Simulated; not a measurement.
# Mn2CaS2, a composed functional: a self-consistent calculation at fixed positions

Program: an electronic-structure code (development build), plane waves with its own PAW datasets. The cell is a known structure type with other elements put in, at an estimated volume. It was generated, and needn't be a real material.

## Input

Lengths are in Å, energies in eV and positions fractional. Keys for the starting density, mixing and convergence are left out.

```yaml
crystal:
  lattice:
    - [1.952633, 3.38206, 0.0]
    - [-1.952633, 3.38206, 0.0]
    - [0.0, 0.0, 6.465495]
  atoms:
    - { symbol: Mn, position: [0.3333, 0.3334, 0.37649], spin: 4.5 }
    - { symbol: Mn, position: [0.6667, 0.6666, 0.62351], spin: 4.5 }
    - { symbol: Ca, position: [0.0, 0.0, 0.0] }
    - { symbol: S, position: [0.3333, 0.3334, 0.7463] }
    - { symbol: S, position: [0.6667, 0.6666, 0.2537] }
kpoints:
  mp_grid: { grid: [5, 5, 3], shift: [0.0, 0.0, 0.5] }
magnetization:
  spin_polarized: true
scf:
  occupations: { method: fermi_dirac }
hamiltonian:
  pseudopotentials: { kind: paw }
  xc: { exchange: r2scan, correlation: pbe }
basis:
  ecutwfc: 500
```

## Result

- Free energy: -11446.2008 eV per cell, -2289.2402 eV per atom (its zero depends on the PAW datasets)
- Energy extrapolated to zero smearing: -11446.1478 eV per cell
- Valence electrons: 52
- k-points at the start of the run: 24
- Spin: collinear
- Total spin moment of the cell: about 8.0 μB

Electrons near each atom are the smooth valence density's integral over a sphere (radii in Å: Mn 1.40, Ca 1.40, S 1.32). The spheres may overlap, only waves up to 11 Å⁻¹ are summed, and the values aren't ionic charges. The spin moments are the program's own, from other spheres that don't overlap.

| Atom | Electrons | Spin moment, μB |
|---|---|---|
| Mn 1 | 14.50 | 3.63 |
| Mn 2 | 14.50 | 3.63 |
| Ca 3 | 8.57 | -0.02 |
| S 4 | 5.68 | 0.07 |
| S 5 | 5.68 | 0.07 |

Long-wave Fourier components of the smooth valence density, as its integral over the cell times exp(-iG·r), in electrons:

| h k l | d, Å | Re | Im |
|---|---|---|---|
| 0 0 1 | 6.465 | -11.2 | 0.00 |
| 1 1 0 | 3.382 | -8.14 | 0.00 |
| 1 0 0 | 3.382 | -8.14 | 0.00 |
| 0 1 0 | 3.382 | -8.15 | 0.00 |
| 0 0 2 | 3.233 | 0.47 | 0.00 |
| 1 0 1 | 2.997 | 5.04 | 0.00 |
| 1 0 -1 | 2.997 | 21.1 | 0.00 |
| 1 1 1 | 2.997 | 21.1 | 0.00 |
| 1 1 -1 | 2.997 | 5.04 | 0.00 |
| 0 1 1 | 2.997 | 5.06 | 0.00 |
| 0 1 -1 | 2.997 | 21.1 | 0.00 |
| 1 1 2 | 2.337 | -9.30 | 0.00 |
| 1 1 -2 | 2.337 | 20.8 | 0.00 |
| 1 0 2 | 2.337 | 20.8 | 0.00 |

This state isn't known to be the ground state.
